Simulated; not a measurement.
# Cl4Bi2Ag2S2, r2SCANh: a self-consistent calculation at fixed positions

Program: an electronic-structure code (development build), plane waves with its own PAW datasets. The cell is strained, with displaced atoms. It was generated, and needn't be a real material.

## Input

Lengths are in Å, energies in eV and positions fractional. Keys for the starting density, mixing and convergence are left out.

```yaml
crystal:
  lattice:
    - [3.902051, 0.002552, 0.000569]
    - [1.94662, -6.763694, -0.004347]
    - [-0.001265, -0.005962, -8.706721]
  atoms:
    - { symbol: Cl, position: [0.377051, 0.32026, 0.428596] }
    - { symbol: Cl, position: [0.518641, 0.704825, 0.935052] }
    - { symbol: Cl, position: [0.736328, 0.678334, 0.560469] }
    - { symbol: Cl, position: [0.339321, 0.241479, 0.047253] }
    - { symbol: Bi, position: [0.31441, 0.412868, 0.738906] }
    - { symbol: Bi, position: [0.692555, 0.574888, 0.24458] }
    - { symbol: Ag, position: [0.074937, 0.020197, 0.465146] }
    - { symbol: Ag, position: [0.122848, 0.971174, 0.02419] }
    - { symbol: S, position: [0.914219, 0.167445, 0.75261] }
    - { symbol: S, position: [0.101173, 0.832116, 0.233463] }
kpoints:
  mp_grid: { grid: [3, 2, 1], shift: [0, 0, 0] }
magnetization:
  spin_polarized: false
scf:
  occupations: { method: methfessel_paxton, width: 0.0407 }
hamiltonian:
  pseudopotentials: { kind: paw }
  xc: r2scanh
basis:
  ecutwfc: 500
```

## Result

The hybrid ran on the mesh above. Its free energy and density were then corrected to a 5×3×2 mesh, by adding the change that an r2SCAN run showed between the two meshes.

- Free energy: -46177.5834 eV per cell, -4617.7583 eV per atom (its zero depends on the PAW datasets)
- Valence electrons: 108
- k-points at the start of the run: 4
- Spin: not polarised

Electrons near each atom are the smooth valence density's integral over a sphere (radii in Å: Cl 1.28, Bi 1.40, Ag 1.40, S 1.32). The spheres may overlap, only waves up to 11 Å⁻¹ are summed, and the values aren't ionic charges.

| Atom | Electrons |
|---|---|
| Cl 1 | 6.25 |
| Cl 2 | 6.38 |
| Cl 3 | 6.21 |
| Cl 4 | 6.31 |
| Bi 5 | 12.63 |
| Bi 6 | 12.59 |
| Ag 7 | 17.97 |
| Ag 8 | 18.63 |
| S 9 | 5.39 |
| S 10 | 5.76 |

Long-wave Fourier components of the smooth valence density, as its integral over the cell times exp(-iG·r), in electrons:

| h k l | d, Å | Re | Im |
|---|---|---|---|
| 0 0 1 | 8.707 | 0.68 | -6.30 |
| 0 1 0 | 6.765 | 10.4 | -0.19 |
| 0 1 1 | 5.346 | 15.4 | -0.81 |
| 0 1 -1 | 5.338 | -7.51 | 11.4 |
| 0 0 2 | 4.353 | 14.2 | 0.33 |
| 1 0 0 | 3.751 | 11.6 | -18.7 |
| 1 1 0 | 3.748 | 19.4 | -16.8 |
| 0 1 2 | 3.663 | 37.9 | 3.13 |
| 0 1 -2 | 3.659 | 33.6 | -0.84 |
| 1 0 -1 | 3.445 | -10.7 | -2.70 |
| 1 0 1 | 3.444 | 1.20 | -11.1 |
| 1 1 1 | 3.443 | -10.5 | -8.21 |
| 1 1 -1 | 3.442 | 15.1 | -0.16 |
| 0 2 0 | 3.382 | 19.2 | -0.56 |

This state isn't known to be the ground state.
